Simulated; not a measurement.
# Nd2Ni2Ta10, a composed functional: a self-consistent calculation at fixed positions

Program: an electronic-structure code (development build), plane waves with its own PAW datasets. The cell is a known structure type with other elements put in, then strained and with its atoms displaced. It was generated, and needn't be a real material.

## Input

Lengths are in Å, energies in eV and positions fractional. Keys for the starting density, mixing and convergence are left out.

```yaml
crystal:
  lattice:
    - [4.771132, -0.054477, 0.112769]
    - [2.446263, -5.063759, 0.091519]
    - [-0.34701, 0.097036, -13.567677]
  atoms:
    - { symbol: Nd, position: [0.573505, 0.792386, 0.748039] }
    - { symbol: Nd, position: [0.362176, 0.220455, 0.250115] }
    - { symbol: Ni, position: [0.331387, 0.352679, 0.751974] }
    - { symbol: Ni, position: [0.699973, 0.653523, 0.264284] }
    - { symbol: Ta, position: [0.880477, 0.215908, 0.862097] }
    - { symbol: Ta, position: [0.149774, 0.800795, 0.359267] }
    - { symbol: Ta, position: [0.121415, 0.778863, 0.141348] }
    - { symbol: Ta, position: [0.926273, 0.191434, 0.631989] }
    - { symbol: Ta, position: [0.19174, 0.590785, 0.926128] }
    - { symbol: Ta, position: [0.811953, 0.41461, 0.423832] }
    - { symbol: Ta, position: [0.764939, 0.41927, 0.076086] }
    - { symbol: Ta, position: [0.195816, 0.592088, 0.573366] }
    - { symbol: Ta, position: [0.511996, 0.980156, 0.004685] }
    - { symbol: Ta, position: [0.523309, 0.005171, 0.500546] }
kpoints:
  mp_grid: { grid: [4, 4, 2], shift: [0.0, 0.5, 0.5] }
magnetization:
  spin_polarized: false
scf:
  occupations: { method: gaussian, width: 0.013 }
  lower_state_search: "off"
hamiltonian:
  pseudopotentials: { kind: paw }
  xc: { exchange: slater, correlation: lyp }
basis:
  ecutwfc: 420
```

## Result

- Free energy: -121463.9235 eV per cell, -8675.9945 eV per atom (its zero depends on the PAW datasets)
- Energy extrapolated to zero smearing: -121463.9196 eV per cell
- Valence electrons: 194
- k-points at the start of the run: 16
- Spin: not polarised

Electrons near each atom are the smooth valence density's integral over a sphere (radii in Å: Nd 1.40, Ni 1.38, Ta 1.40). The spheres may overlap, only waves up to 11 Å⁻¹ are summed, and the values aren't ionic charges.

| Atom | Electrons |
|---|---|
| Nd 1 | 11.49 |
| Nd 2 | 11.51 |
| Ni 3 | 17.60 |
| Ni 4 | 17.67 |
| Ta 5 | 10.90 |
| Ta 6 | 10.96 |
| Ta 7 | 10.95 |
| Ta 8 | 10.93 |
| Ta 9 | 10.89 |
| Ta 10 | 10.96 |
| Ta 11 | 10.90 |
| Ta 12 | 10.89 |
| Ta 13 | 10.81 |
| Ta 14 | 10.86 |

Long-wave Fourier components of the smooth valence density, as its integral over the cell times exp(-iG·r), in electrons:

| h k l | d, Å | Re | Im |
|---|---|---|---|
| 0 0 1 | 13.555 | -1.95 | -1.24 |
| 0 0 2 | 6.777 | -15.7 | 2.39 |
| 0 1 0 | 5.035 | -17.8 | 2.25 |
| 0 1 -1 | 4.741 | -27.1 | -0.53 |
| 0 1 1 | 4.700 | 24.2 | 1.30 |
| 0 0 3 | 4.518 | 3.24 | 0.43 |
| 1 1 0 | 4.346 | -8.81 | -2.12 |
| 1 0 0 | 4.270 | -7.57 | -2.70 |
| 1 1 -1 | 4.201 | 18.2 | -0.63 |
| 1 0 -1 | 4.118 | -16.7 | 2.63 |
| 1 1 1 | 4.080 | -14.3 | 5.21 |
| 0 1 -2 | 4.068 | 13.0 | 2.77 |
| 1 0 1 | 4.029 | 12.5 | -1.84 |
| 0 1 2 | 4.016 | 11.3 | -2.31 |

This state isn't known to be the ground state.
